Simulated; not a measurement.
# Lu2ClIO2, revPBE: a self-consistent calculation at fixed positions

Program: an electronic-structure code (development build), plane waves with its own PAW datasets. The cell is a crystal's, with a point defect. It was generated, and needn't be a real material.

## Input

Lengths are in Å, energies in eV and positions fractional. Keys for the starting density, mixing and convergence are left out.

```yaml
crystal:
  lattice:
    - [3.678467, 0.025988, -0.016367]
    - [0.025988, 3.653529, 0.013359]
    - [-0.038979, 0.031815, 8.686412]
  atoms:
    - { symbol: Lu, position: [0.75361, 0.749026, 0.386869] }
    - { symbol: Lu, position: [0.239049, 0.246287, 0.61975] }
    - { symbol: Cl, position: [0.252739, 0.257003, 0.178521] }
    - { symbol: I, position: [0.74503, 0.736601, 0.831275] }
    - { symbol: O, position: [0.76721, 0.237576, 0.493097] }
    - { symbol: O, position: [0.251365, 0.737576, 0.495521] }
kpoints:
  mp_grid: { grid: [5, 5, 2], shift: [0.0, 0.5, 0.5] }
magnetization:
  spin_polarized: false
scf:
  occupations: { method: fermi_dirac }
  lower_state_search: "off"
hamiltonian:
  pseudopotentials: { kind: paw }
  xc: revpbe
total_charge: 1
basis:
  ecutwfc: 420
```

## Result

- Free energy: -39241.2308 eV per cell, -6540.2051 eV per atom (its zero depends on the PAW datasets)
- Energy extrapolated to zero smearing: -39241.1529 eV per cell
- Valence electrons: 85
- k-points at the start of the run: 25
- Spin: not polarised

Electrons near each atom are the smooth valence density's integral over a sphere (radii in Å: Lu 1.40, Cl 1.28, I 1.40, O 0.95). The spheres may overlap, only waves up to 11 Å⁻¹ are summed, and the values aren't ionic charges.

| Atom | Electrons |
|---|---|
| Lu 1 | 23.35 |
| Lu 2 | 23.24 |
| Cl 3 | 6.06 |
| I 4 | 14.97 |
| O 5 | 5.89 |
| O 6 | 5.88 |

Long-wave Fourier components of the smooth valence density, as its integral over the cell times exp(-iG·r), in electrons:

| h k l | d, Å | Re | Im |
|---|---|---|---|
| 0 0 1 | 8.686 | -36.1 | 8.18 |
| 0 0 2 | 4.343 | 5.23 | 7.48 |
| 1 0 0 | 3.678 | 1.80 | 7.28 |
| 0 1 0 | 3.653 | -0.86 | 7.21 |
| 1 0 -1 | 3.398 | -13.0 | 2.80 |
| 0 1 1 | 3.376 | 10.3 | 2.80 |
| 1 0 1 | 3.376 | 9.18 | 3.44 |
| 0 1 -1 | 3.359 | -11.8 | 3.37 |
| 0 0 3 | 2.895 | -2.01 | -1.97 |
| 1 0 -2 | 2.819 | 44.4 | -0.71 |
| 0 1 2 | 2.806 | -42.7 | -2.63 |
| 1 0 2 | 2.794 | -42.6 | -2.57 |
| 0 1 -2 | 2.785 | 43.5 | -0.53 |
| 1 1 0 | 2.611 | -34.7 | -1.88 |

This state isn't known to be the ground state.
